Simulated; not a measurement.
# Ge4F8, r2SCAN: a self-consistent calculation at fixed positions

Program: an electronic-structure code (development build), plane waves with its own PAW datasets. The cell is strained, with displaced atoms. It was generated, and needn't be a real material.

## Input

Lengths are in Å, energies in eV and positions fractional. Keys for the starting density, mixing and convergence are left out.

```yaml
crystal:
  lattice:
    - [4.745835, -0.124064, -0.140577]
    - [-0.136677, 4.82133, 0.18752]
    - [-0.249568, 0.302185, 8.092452]
  atoms:
    - { symbol: Ge, position: [0.216817, 0.02447, 0.134417] }
    - { symbol: Ge, position: [0.263257, 0.01028, 0.628963] }
    - { symbol: Ge, position: [0.74479, 0.45474, 0.875464] }
    - { symbol: Ge, position: [0.756785, 0.5164, 0.372729] }
    - { symbol: F, position: [0.951195, 0.094605, 0.956793] }
    - { symbol: F, position: [0.551756, 0.915889, 0.502123] }
    - { symbol: F, position: [0.496834, 0.418135, 0.013608] }
    - { symbol: F, position: [0.01802, 0.577636, 0.520838] }
    - { symbol: F, position: [0.079743, 0.241039, 0.268478] }
    - { symbol: F, position: [0.435654, 0.737903, 0.773717] }
    - { symbol: F, position: [0.531569, 0.233943, 0.731651] }
    - { symbol: F, position: [0.913752, 0.735769, 0.231593] }
kpoints:
  mp_grid: { grid: [4, 4, 3], shift: [0.5, 0.5, 0.0] }
magnetization:
  spin_polarized: false
scf:
  occupations: { method: fermi_dirac }
  lower_state_search: "off"
hamiltonian:
  pseudopotentials: { kind: paw }
  xc: r2scan
basis:
  ecutwfc: 500
```

## Result

- Free energy: -23690.8641 eV per cell, -1974.2387 eV per atom (its zero depends on the PAW datasets)
- Energy extrapolated to zero smearing: -23690.8641 eV per cell
- Valence electrons: 112
- k-points at the start of the run: 24
- Spin: not polarised

Electrons near each atom are the smooth valence density's integral over a sphere (radii in Å: Ge 1.40, F 0.96). The spheres may overlap, only waves up to 11 Å⁻¹ are summed, and the values aren't ionic charges.

| Atom | Electrons |
|---|---|
| Ge 1 | 13.40 |
| Ge 2 | 13.43 |
| Ge 3 | 13.83 |
| Ge 4 | 14.09 |
| F 5 | 6.76 |
| F 6 | 6.74 |
| F 7 | 6.85 |
| F 8 | 6.83 |
| F 9 | 6.80 |
| F 10 | 6.78 |
| F 11 | 6.84 |
| F 12 | 6.88 |

Long-wave Fourier components of the smooth valence density, as its integral over the cell times exp(-iG·r), in electrons:

| h k l | d, Å | Re | Im |
|---|---|---|---|
| 0 0 1 | 8.065 | -0.23 | 1.83 |
| 0 1 0 | 4.806 | -0.11 | -4.94 |
| 1 0 0 | 4.734 | 0.41 | 2.34 |
| 0 1 1 | 4.270 | 1.47 | -11.1 |
| 1 0 -1 | 4.189 | -0.27 | 23.1 |
| 0 0 2 | 4.032 | -2.45 | 0.92 |
| 0 1 -1 | 4.001 | -3.18 | -14.3 |
| 1 0 1 | 3.984 | 1.63 | -20.6 |
| 1 -1 0 | 3.462 | 2.95 | -36.1 |
| 1 -1 -1 | 3.297 | 18.9 | 14.4 |
| 1 1 0 | 3.290 | -1.79 | -35.9 |
| 0 1 2 | 3.208 | -0.84 | -34.5 |
| 1 0 -2 | 3.160 | 37.4 | 3.66 |
| 1 -1 1 | 3.077 | 15.2 | -13.2 |

This state isn't known to be the ground state.
